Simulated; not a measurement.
# CsGa6Pb, LDA with spin-orbit coupling: a self-consistent calculation at fixed positions

Program: an electronic-structure code (development build), plane waves with its own PAW datasets. The cell is a known structure type with other elements put in, at an estimated volume. It was generated, and needn't be a real material.

## Input

Lengths are in Å, energies in eV and positions fractional. Keys for the starting density, mixing and convergence are left out.

```yaml
crystal:
  lattice:
    - [4.388125, 2.533481, 3.05232]
    - [-4.388125, 2.533481, 3.05232]
    - [0.0, -5.066972, 3.05232]
  atoms:
    - { symbol: Cs, position: [0.5, 0.5, 0.5] }
    - { symbol: Ga, position: [0.716, 0.789, 0.103] }
    - { symbol: Ga, position: [0.103, 0.716, 0.789] }
    - { symbol: Ga, position: [0.789, 0.103, 0.716] }
    - { symbol: Ga, position: [0.284, 0.211, 0.897] }
    - { symbol: Ga, position: [0.897, 0.284, 0.211] }
    - { symbol: Ga, position: [0.211, 0.897, 0.284] }
    - { symbol: Pb, position: [0.0, 0.0, 0.0] }
kpoints:
  mp_grid: { grid: [3, 3, 3], shift: [0.0, 0.0, 0.0] }
magnetization:
  noncollinear: true
  spin_orbit: true
scf:
  occupations: { method: fermi_dirac, width: 0.1283 }
hamiltonian:
  pseudopotentials: { kind: paw_fr }
  xc: lda
basis:
  ecutwfc: 420
```

## Result

- Free energy: -39375.6965 eV per cell, -4921.9621 eV per atom (its zero depends on the PAW datasets)
- Energy extrapolated to zero smearing: -39375.5561 eV per cell
- Valence electrons: 101
- k-points at the start of the run: 6
- Spin: spinor wavefunctions, with every site's spin moment under 0.01 μB

Electrons near each atom are the smooth valence density's integral over a sphere (radii in Å: Cs 1.40, Ga 1.40, Pb 1.40). The spheres may overlap, only waves up to 11 Å⁻¹ are summed, and the values aren't ionic charges.

| Atom | Electrons |
|---|---|
| Cs 1 | 6.74 |
| Ga 2 | 12.22 |
| Ga 3 | 12.22 |
| Ga 4 | 12.22 |
| Ga 5 | 12.22 |
| Ga 6 | 12.22 |
| Ga 7 | 12.22 |
| Pb 8 | 13.80 |

Long-wave Fourier components of the smooth valence density, as its integral over the cell times exp(-iG·r), in electrons:

| h k l | d, Å | Re | Im |
|---|---|---|---|
| 1 0 0 | 5.848 | 24.2 | 0.00 |
| 0 0 1 | 5.848 | 24.2 | 0.00 |
| 0 1 0 | 5.848 | 24.2 | 0.00 |
| 1 -1 0 | 4.388 | 9.73 | 0.00 |
| 0 1 -1 | 4.388 | 9.73 | 0.00 |
| 1 0 -1 | 4.388 | 9.73 | 0.00 |
| 1 0 1 | 3.922 | 18.1 | 0.00 |
| 0 1 1 | 3.922 | 18.1 | 0.00 |
| 1 1 0 | 3.922 | 18.1 | 0.00 |
| 1 -1 1 | 3.510 | 16.9 | 0.00 |
| 1 -1 -1 | 3.510 | 16.9 | 0.00 |
| 1 1 -1 | 3.510 | 16.9 | 0.00 |
| 1 1 1 | 3.052 | -38.2 | 0.00 |
| 2 0 0 | 2.924 | -16.9 | 0.00 |

This state isn't known to be the ground state.
